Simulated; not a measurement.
# Se6CoNbS, r2SCAN: a self-consistent calculation at fixed positions

Program: an electronic-structure code (development build), plane waves with its own PAW datasets. The cell is a crystal's, with a point defect. It was generated, and needn't be a real material.

## Input

Lengths are in Å, energies in eV and positions fractional. Keys for the starting density, mixing and convergence are left out.

```yaml
crystal:
  lattice:
    - [7.0308, 0.022057, -0.032527]
    - [-3.496299, 5.980132, -0.024808]
    - [-3.537183, 1.944982, 6.061643]
  atoms:
    - { symbol: Se, position: [0.331964, 0.255507, 0.251394] }
    - { symbol: Se, position: [0.744703, 0.838133, 0.268702] }
    - { symbol: Se, position: [0.170008, 0.65187, 0.263908] }
    - { symbol: Se, position: [0.656038, 0.744874, 0.729796] }
    - { symbol: Se, position: [0.269829, 0.165031, 0.738053] }
    - { symbol: Se, position: [0.825663, 0.347909, 0.735396] }
    - { symbol: Co, position: [0.004895, 0.012579, 0.00437] }
    - { symbol: Nb, position: [0.482251, 0.494784, 0.498116] }
    - { symbol: S, position: [0.682509, 0.315887, 0.093845] }
kpoints:
  mp_grid: { grid: [3, 3, 3], shift: [0.5, 0.0, 0.0] }
magnetization:
  spin_polarized: false
scf:
  occupations: { method: fermi_dirac }
  lower_state_search: "off"
hamiltonian:
  pseudopotentials: { kind: paw }
  xc: r2scan
basis:
  ecutwfc: 500
```

## Result

- Free energy: -43466.5405 eV per cell, -4829.6156 eV per atom (its zero depends on the PAW datasets)
- Energy extrapolated to zero smearing: -43466.3970 eV per cell
- Valence electrons: 132
- k-points at the start of the run: 14
- Spin: not polarised

Electrons near each atom are the smooth valence density's integral over a sphere (radii in Å: Se 1.40, Co 1.39, Nb 1.40, S 1.32). The spheres may overlap, only waves up to 11 Å⁻¹ are summed, and the values aren't ionic charges.

| Atom | Electrons |
|---|---|
| Se 1 | 14.88 |
| Se 2 | 14.79 |
| Se 3 | 14.90 |
| Se 4 | 14.87 |
| Se 5 | 14.88 |
| Se 6 | 14.83 |
| Co 7 | 16.04 |
| Nb 8 | 11.50 |
| S 9 | 4.79 |

Long-wave Fourier components of the smooth valence density, as its integral over the cell times exp(-iG·r), in electrons:

| h k l | d, Å | Re | Im |
|---|---|---|---|
| 0 0 1 | 6.059 | 1.56 | -3.22 |
| 1 0 0 | 5.740 | -0.79 | 2.30 |
| 1 -1 -1 | 5.740 | -3.20 | -4.07 |
| 0 1 0 | 5.713 | 0.28 | -5.93 |
| 1 0 -1 | 5.088 | 41.3 | 3.69 |
| 1 -1 0 | 5.032 | 40.6 | -1.92 |
| 0 1 1 | 4.971 | 39.3 | -5.69 |
| 0 1 -1 | 3.644 | 6.11 | -5.41 |
| 1 -1 -2 | 3.635 | 8.17 | 0.81 |
| 1 0 1 | 3.614 | 4.36 | -0.45 |
| 2 -1 -1 | 3.515 | -1.06 | 3.51 |
| 1 1 0 | 3.482 | -6.07 | 0.36 |
| 1 -2 -1 | 3.463 | -9.24 | 3.48 |
| 1 0 -2 | 3.141 | 4.32 | -1.34 |

This state isn't known to be the ground state.
